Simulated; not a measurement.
# Br4La2, a composed functional: a self-consistent calculation at fixed positions

Program: an electronic-structure code (development build), plane waves with its own PAW datasets. The cell is a known structure type with other elements put in, at an estimated volume. It was generated, and needn't be a real material.

## Input

Lengths are in Å, energies in eV and positions fractional. Keys for the starting density, mixing and convergence are left out.

```yaml
crystal:
  lattice:
    - [6.676257, 0.0, 0.0]
    - [0.0, 6.967279, 0.0]
    - [0.0, 0.0, 4.402842]
  atoms:
    - { symbol: Br, position: [0.275, 0.325, 0.0] }
    - { symbol: Br, position: [0.725, 0.675, 0.0] }
    - { symbol: Br, position: [0.775, 0.175, 0.5] }
    - { symbol: Br, position: [0.225, 0.825, 0.5] }
    - { symbol: La, position: [0.0, 0.0, 0.0] }
    - { symbol: La, position: [0.5, 0.5, 0.5] }
kpoints:
  mp_grid: { grid: [2, 2, 2], shift: [0, 0, 0] }
magnetization:
  spin_polarized: false
scf:
  occupations: { method: fermi_dirac }
hamiltonian:
  pseudopotentials: { kind: paw }
  xc: { exchange: pbe, correlation: pbe, exx: { coeff: 0.369 } }
basis:
  ecutwfc: 420
```

## Result

The hybrid ran on the mesh above. Its free energy and density were then corrected to a 3×3×4 mesh, by adding the change that a PBE run showed between the two meshes.

- Free energy: -23663.8159 eV per cell, -3943.9693 eV per atom (its zero depends on the PAW datasets)
- Valence electrons: 50
- k-points at the start of the run: 8
- Spin: not polarised

Electrons near each atom are the smooth valence density's integral over a sphere (radii in Å: Br 1.40, La 1.40). The spheres may overlap, only waves up to 11 Å⁻¹ are summed, and the values aren't ionic charges.

| Atom | Electrons |
|---|---|
| Br 1 | 6.23 |
| Br 2 | 6.23 |
| Br 3 | 6.23 |
| Br 4 | 6.23 |
| La 5 | 8.22 |
| La 6 | 8.22 |

Long-wave Fourier components of the smooth valence density, as its integral over the cell times exp(-iG·r), in electrons:

| h k l | d, Å | Re | Im |
|---|---|---|---|
| 1 1 0 | 4.820 | 15.4 | 0.00 |
| 1 -1 0 | 4.820 | 15.4 | 0.00 |
| 0 1 1 | 3.722 | 3.62 | 0.00 |
| 0 1 -1 | 3.722 | 3.62 | 0.00 |
| 1 0 1 | 3.675 | 8.19 | 0.00 |
| 1 0 -1 | 3.675 | 8.19 | 0.00 |
| 0 2 0 | 3.484 | 1.40 | 0.00 |
| 2 0 0 | 3.338 | -3.68 | 0.00 |
| 1 1 1 | 3.251 | -11.5 | 0.00 |
| 1 1 -1 | 3.251 | -11.5 | 0.00 |
| 1 -1 1 | 3.251 | 11.5 | 0.00 |
| 1 -1 -1 | 3.251 | 11.5 | 0.00 |
| 1 2 0 | 3.088 | 9.98 | 0.00 |
| 1 -2 0 | 3.088 | -9.98 | 0.00 |

This state isn't known to be the ground state.
